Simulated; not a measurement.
# HO, r2SCAN: a self-consistent calculation at fixed positions

Program: an electronic-structure code (development build), plane waves with its own PAW datasets. The system is an isolated atom, molecule or cluster in a periodic box.

## Input

Lengths are in Å, energies in eV and positions fractional. Keys for the starting density, mixing and convergence are left out.

```yaml
crystal:
  lattice:
    - [11.029822, 0.0, 0.0]
    - [0.0, 10.484917, 0.0]
    - [0.0, 0.0, 11.091316]
  atoms:
    - { symbol: H, position: [0.984422, 0.672552, 0.865113] }
    - { symbol: O, position: [0.903861, 0.704574, 0.866054] }
kpoints:
  mp_grid: { grid: [1, 1, 1], shift: [0.0, 0.0, 0.0] }
magnetization:
  spin_polarized: false
scf:
  occupations: { method: fermi_dirac }
  lower_state_search: "off"
hamiltonian:
  pseudopotentials: { kind: paw }
  xc: r2scan
basis:
  ecutwfc: 500
```

## Result

- Free energy: -580.4596 eV per cell, -290.2298 eV per atom (its zero depends on the PAW datasets)
- Energy extrapolated to zero smearing: -580.3471 eV per cell
- Valence electrons: 7
- k-points at the start of the run: 1
- Spin: not polarised

Electrons near each atom are the smooth valence density's integral over a sphere (radii in Å: H 0.66, O 0.95). The spheres may overlap, only waves up to 11 Å⁻¹ are summed, and the values aren't ionic charges.

| Atom | Electrons |
|---|---|
| H 1 | 1.10 |
| O 2 | 5.52 |

Long-wave Fourier components of the smooth valence density, as its integral over the cell times exp(-iG·r), in electrons:

| h k l | d, Å | Re | Im |
|---|---|---|---|
| 0 0 1 | 11.091 | 4.53 | 5.07 |
| 1 0 0 | 11.030 | 5.71 | 3.57 |
| 0 1 0 | 10.485 | -2.02 | 6.46 |
| 1 0 1 | 7.821 | 1.11 | 6.45 |
| 1 0 -1 | 7.821 | 6.28 | -1.83 |
| 0 1 1 | 7.619 | -5.99 | 2.71 |
| 0 1 -1 | 7.619 | 3.37 | 5.64 |
| 1 1 0 | 7.599 | -4.98 | 4.27 |
| 1 -1 0 | 7.599 | 1.64 | -6.25 |
| 1 1 1 | 6.269 | -6.32 | -0.84 |
| 1 1 -1 | 6.269 | -0.12 | 6.37 |
| 1 -1 1 | 6.269 | 5.60 | -2.86 |
| 1 -1 -1 | 6.269 | -3.47 | -5.23 |
| 0 0 2 | 5.546 | -0.71 | 6.20 |

This state isn't known to be the ground state.
